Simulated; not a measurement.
# Pd4Te4, a composed functional: a self-consistent calculation at fixed positions

Program: an electronic-structure code (development build), plane waves with its own PAW datasets. The cell is disordered. It was generated, and needn't be a real material.

## Input

Lengths are in Å, energies in eV and positions fractional. Keys for the starting density, mixing and convergence are left out.

```yaml
crystal:
  lattice:
    - [6.105851, -0.554906, 0.03736]
    - [1.229834, 5.665453, 1.871578]
    - [-0.448539, 0.195008, 6.435167]
  atoms:
    - { symbol: Pd, position: [0.929058, 0.891039, 0.616351] }
    - { symbol: Pd, position: [0.333463, 0.538907, 0.831607] }
    - { symbol: Pd, position: [0.07745, 0.240629, 0.19867] }
    - { symbol: Pd, position: [0.785654, 0.310479, 0.767372] }
    - { symbol: Te, position: [0.356408, 0.008352, 0.913518] }
    - { symbol: Te, position: [0.31173, 0.606071, 0.336536] }
    - { symbol: Te, position: [0.58559, 0.19384, 0.249466] }
    - { symbol: Te, position: [0.838721, 0.805002, 0.109979] }
kpoints:
  mp_grid: { grid: [3, 3, 3], shift: [0.0, 0.5, 0.5] }
magnetization:
  spin_polarized: false
scf:
  occupations: { method: gaussian, width: 0.0213 }
  lower_state_search: "off"
hamiltonian:
  pseudopotentials: { kind: paw }
  xc: { exchange: { rpw86: 0.38, pbe: 0.62 }, correlation: pbesol }
basis:
  ecutwfc: 420
```

## Result

- Free energy: -56029.2383 eV per cell, -7003.6548 eV per atom (its zero depends on the PAW datasets)
- Energy extrapolated to zero smearing: -56029.2367 eV per cell
- Valence electrons: 136
- k-points at the start of the run: 14
- Spin: not polarised

Electrons near each atom are the smooth valence density's integral over a sphere (radii in Å: Pd 1.40, Te 1.40). The spheres may overlap, only waves up to 11 Å⁻¹ are summed, and the values aren't ionic charges.

| Atom | Electrons |
|---|---|
| Pd 1 | 16.94 |
| Pd 2 | 16.99 |
| Pd 3 | 16.97 |
| Pd 4 | 16.91 |
| Te 5 | 13.90 |
| Te 6 | 13.92 |
| Te 7 | 13.93 |
| Te 8 | 13.90 |

Long-wave Fourier components of the smooth valence density, as its integral over the cell times exp(-iG·r), in electrons:

| h k l | d, Å | Re | Im |
|---|---|---|---|
| 0 0 1 | 6.076 | 17.9 | -1.53 |
| 1 0 0 | 6.051 | 6.07 | -3.58 |
| 0 1 0 | 5.707 | 3.98 | -9.03 |
| 0 1 1 | 5.085 | -4.15 | -10.7 |
| 1 0 -1 | 4.546 | -2.36 | -5.69 |
| 1 1 0 | 4.497 | 19.7 | 20.5 |
| 1 0 1 | 4.069 | -13.4 | -5.91 |
| 1 1 1 | 3.970 | -12.4 | 6.63 |
| 1 -1 0 | 3.875 | 3.36 | 11.8 |
| 1 -1 -1 | 3.819 | -12.0 | 4.04 |
| 0 1 -1 | 3.606 | 8.41 | -3.18 |
| 1 1 -1 | 3.340 | -19.4 | -29.0 |
| 0 1 2 | 3.149 | 20.6 | 5.46 |
| 0 0 2 | 3.038 | -33.4 | 1.19 |

This state isn't known to be the ground state.
